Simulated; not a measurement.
# Cs4Si2P4, a composed functional: a self-consistent calculation at fixed positions

Program: an electronic-structure code (development build), plane waves with its own PAW datasets. The cell is strained, with displaced atoms. It was generated, and needn't be a real material.

## Input

Lengths are in Å, energies in eV and positions fractional. Keys for the starting density, mixing and convergence are left out.

```yaml
crystal:
  lattice:
    - [-0.075815, -0.134753, 6.377787]
    - [7.051742, -3.784666, 3.183606]
    - [7.201176, 3.924039, -3.356467]
  atoms:
    - { symbol: Cs, position: [0.324206, 0.030217, 0.674454] }
    - { symbol: Cs, position: [0.660673, 0.978156, 0.322416] }
    - { symbol: Cs, position: [0.171703, 0.702957, 0.029842] }
    - { symbol: Cs, position: [0.839228, 0.337304, 0.972636] }
    - { symbol: Si, position: [0.258083, 0.503095, 0.506639] }
    - { symbol: Si, position: [0.758162, 0.484894, 0.491787] }
    - { symbol: P, position: [0.371157, 0.724515, 0.452761] }
    - { symbol: P, position: [0.628673, 0.260805, 0.533565] }
    - { symbol: P, position: [0.156173, 0.431957, 0.738033] }
    - { symbol: P, position: [0.870681, 0.563873, 0.276606] }
kpoints:
  mp_grid: { grid: [4, 3, 3], shift: [0.0, 0.5, 0.0] }
magnetization:
  spin_polarized: false
scf:
  occupations: { method: fermi_dirac }
  lower_state_search: "off"
hamiltonian:
  pseudopotentials: { kind: paw }
  xc: { exchange: r2scan, correlation: pbesol }
basis:
  ecutwfc: 500
```

## Result

- Free energy: -27119.6929 eV per cell, -2711.9693 eV per atom (its zero depends on the PAW datasets)
- Energy extrapolated to zero smearing: -27119.6929 eV per cell
- Valence electrons: 64
- k-points at the start of the run: 19
- Spin: not polarised

Electrons near each atom are the smooth valence density's integral over a sphere (radii in Å: Cs 1.40, Si 1.40, P 1.39). The spheres may overlap, only waves up to 11 Å⁻¹ are summed, and the values aren't ionic charges.

| Atom | Electrons |
|---|---|
| Cs 1 | 6.71 |
| Cs 2 | 6.71 |
| Cs 3 | 6.70 |
| Cs 4 | 6.70 |
| Si 5 | 3.66 |
| Si 6 | 3.53 |
| P 7 | 4.63 |
| P 8 | 4.56 |
| P 9 | 4.55 |
| P 10 | 4.71 |

Long-wave Fourier components of the smooth valence density, as its integral over the cell times exp(-iG·r), in electrons:

| h k l | d, Å | Re | Im |
|---|---|---|---|
| 0 1 1 | 7.124 | 6.25 | 0.91 |
| 0 0 1 | 6.736 | -8.00 | -0.50 |
| 0 1 0 | 6.632 | -6.80 | -0.02 |
| 1 0 -1 | 5.868 | 0.89 | -0.54 |
| 1 1 0 | 5.767 | -1.09 | -0.53 |
| 1 1 -1 | 4.979 | -0.37 | -0.92 |
| 1 0 0 | 4.776 | -0.39 | -0.82 |
| 1 0 -2 | 4.141 | 8.77 | 0.59 |
| 0 1 2 | 4.057 | -9.68 | -0.87 |
| 1 2 0 | 4.024 | -7.03 | 2.60 |
| 0 2 1 | 3.989 | -11.3 | 2.44 |
| 1 -1 -1 | 3.978 | -6.29 | -1.88 |
| 1 1 1 | 3.957 | 7.50 | -1.01 |
| 1 -1 -2 | 3.851 | -0.95 | -0.17 |

This state isn't known to be the ground state.
